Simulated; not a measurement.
# Sc2Cu2, r2SCAN: a self-consistent calculation at fixed positions

Program: an electronic-structure code (development build), plane waves with its own PAW datasets. The cell is strained, with displaced atoms. It was generated, and needn't be a real material.

## Input

Lengths are in Å, energies in eV and positions fractional. Keys for the starting density, mixing and convergence are left out.

```yaml
crystal:
  lattice:
    - [3.245126, 0.00585, -3.32104]
    - [0.017693, 3.219959, 0.011842]
    - [3.224902, 0.029535, 3.300816]
  atoms:
    - { symbol: Sc, position: [0.012696, 0.486113, 0.430425] }
    - { symbol: Sc, position: [0.469513, 0.479565, 0.976032] }
    - { symbol: Cu, position: [0.033223, 0.982025, 0.983607] }
    - { symbol: Cu, position: [0.506378, 0.982847, 0.461291] }
kpoints:
  mp_grid: { grid: [4, 6, 4], shift: [0.0, 0.5, 0.5] }
magnetization:
  spin_polarized: false
scf:
  occupations: { method: fermi_dirac, width: 0.0113 }
  lower_state_search: "off"
hamiltonian:
  pseudopotentials: { kind: paw }
  xc: r2scan
basis:
  ecutwfc: 500
```

## Result

- Free energy: -17544.4471 eV per cell, -4386.1118 eV per atom (its zero depends on the PAW datasets)
- Energy extrapolated to zero smearing: -17544.4462 eV per cell
- Valence electrons: 60
- k-points at the start of the run: 48
- Spin: not polarised

Electrons near each atom are the smooth valence density's integral over a sphere (radii in Å: Sc 1.40, Cu 1.40). The spheres may overlap, only waves up to 11 Å⁻¹ are summed, and the values aren't ionic charges.

| Atom | Electrons |
|---|---|
| Sc 1 | 9.56 |
| Sc 2 | 9.58 |
| Cu 3 | 18.63 |
| Cu 4 | 18.56 |

Long-wave Fourier components of the smooth valence density, as its integral over the cell times exp(-iG·r), in electrons:

| h k l | d, Å | Re | Im |
|---|---|---|---|
| 1 0 0 | 4.642 | -0.23 | -5.12 |
| 0 0 1 | 4.613 | 1.10 | -4.64 |
| 1 0 -1 | 3.311 | 16.4 | -5.86 |
| 1 0 1 | 3.235 | 17.3 | -3.16 |
| 0 1 0 | 3.220 | 16.7 | 1.89 |
| 0 1 1 | 2.656 | -0.01 | -0.55 |
| 1 1 0 | 2.649 | -0.32 | -0.54 |
| 1 -1 0 | 2.642 | -0.50 | -1.05 |
| 0 1 -1 | 2.624 | -0.21 | 0.23 |
| 2 0 0 | 2.321 | 33.4 | -5.10 |
| 1 -1 -1 | 2.317 | 32.0 | -13.2 |
| 0 0 2 | 2.307 | 31.1 | 13.6 |
| 1 1 -1 | 2.300 | 33.8 | -5.86 |
| 1 1 1 | 2.295 | 33.1 | 8.16 |

This state isn't known to be the ground state.
